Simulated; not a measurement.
# Lu2Al2Ge2, PBE: a self-consistent calculation at fixed positions

Program: an electronic-structure code (development build), plane waves with its own PAW datasets. The cell is a known structure type with other elements put in, then strained and with its atoms displaced. It was generated, and needn't be a real material.

## Input

Lengths are in Å, energies in eV and positions fractional. Keys for the starting density, mixing and convergence are left out.

```yaml
crystal:
  lattice:
    - [0.025957, 3.970314, -0.049842]
    - [4.108915, 0.025957, 0.032488]
    - [2.011522, 2.083918, -7.288886]
  atoms:
    - { symbol: Lu, position: [0.56375, 0.578214, 0.831958] }
    - { symbol: Lu, position: [0.306581, 0.793338, 0.340841] }
    - { symbol: Al, position: [0.160412, 0.17631, 0.660105] }
    - { symbol: Al, position: [0.923869, 0.409942, 0.173283] }
    - { symbol: Ge, position: [0.015441, 0.964635, 0.994317] }
    - { symbol: Ge, position: [0.736949, 0.251236, 0.511982] }
kpoints:
  mp_grid: { grid: [5, 5, 3], shift: [0.0, 0.5, 0.0] }
magnetization:
  spin_polarized: false
scf:
  occupations: { method: gaussian, width: 0.0876 }
  lower_state_search: "off"
hamiltonian:
  pseudopotentials: { kind: paw }
  xc: pbe
basis:
  ecutwfc: 420
```

## Result

- Free energy: -39132.0129 eV per cell, -6522.0022 eV per atom (its zero depends on the PAW datasets)
- Energy extrapolated to zero smearing: -39132.0119 eV per cell
- Valence electrons: 84
- k-points at the start of the run: 38
- Spin: not polarised

Electrons near each atom are the smooth valence density's integral over a sphere (radii in Å: Lu 1.40, Al 1.40, Ge 1.40). The spheres may overlap, only waves up to 11 Å⁻¹ are summed, and the values aren't ionic charges.

| Atom | Electrons |
|---|---|
| Lu 1 | 22.88 |
| Lu 2 | 22.89 |
| Al 3 | 2.57 |
| Al 4 | 2.35 |
| Ge 5 | 13.24 |
| Ge 6 | 13.40 |

Long-wave Fourier components of the smooth valence density, as its integral over the cell times exp(-iG·r), in electrons:

| h k l | d, Å | Re | Im |
|---|---|---|---|
| 0 0 1 | 7.278 | -1.24 | 2.02 |
| 0 1 0 | 3.970 | -1.82 | 17.9 |
| 0 1 1 | 3.938 | 7.72 | -9.66 |
| 1 0 1 | 3.853 | -14.7 | -7.58 |
| 1 0 0 | 3.806 | -13.0 | -1.24 |
| 0 0 2 | 3.639 | 2.69 | 30.9 |
| 0 1 -1 | 3.160 | -8.66 | 23.7 |
| 0 1 2 | 3.111 | -9.04 | -26.5 |
| 1 0 2 | 3.110 | 29.8 | -7.03 |
| 1 0 -1 | 3.036 | 25.5 | 10.4 |
| 1 1 1 | 2.873 | 0.81 | -1.80 |
| 1 -1 0 | 2.836 | -0.47 | -0.83 |
| 1 1 2 | 2.679 | 26.3 | 32.2 |
| 1 -1 1 | 2.668 | 33.7 | 25.1 |

This state isn't known to be the ground state.
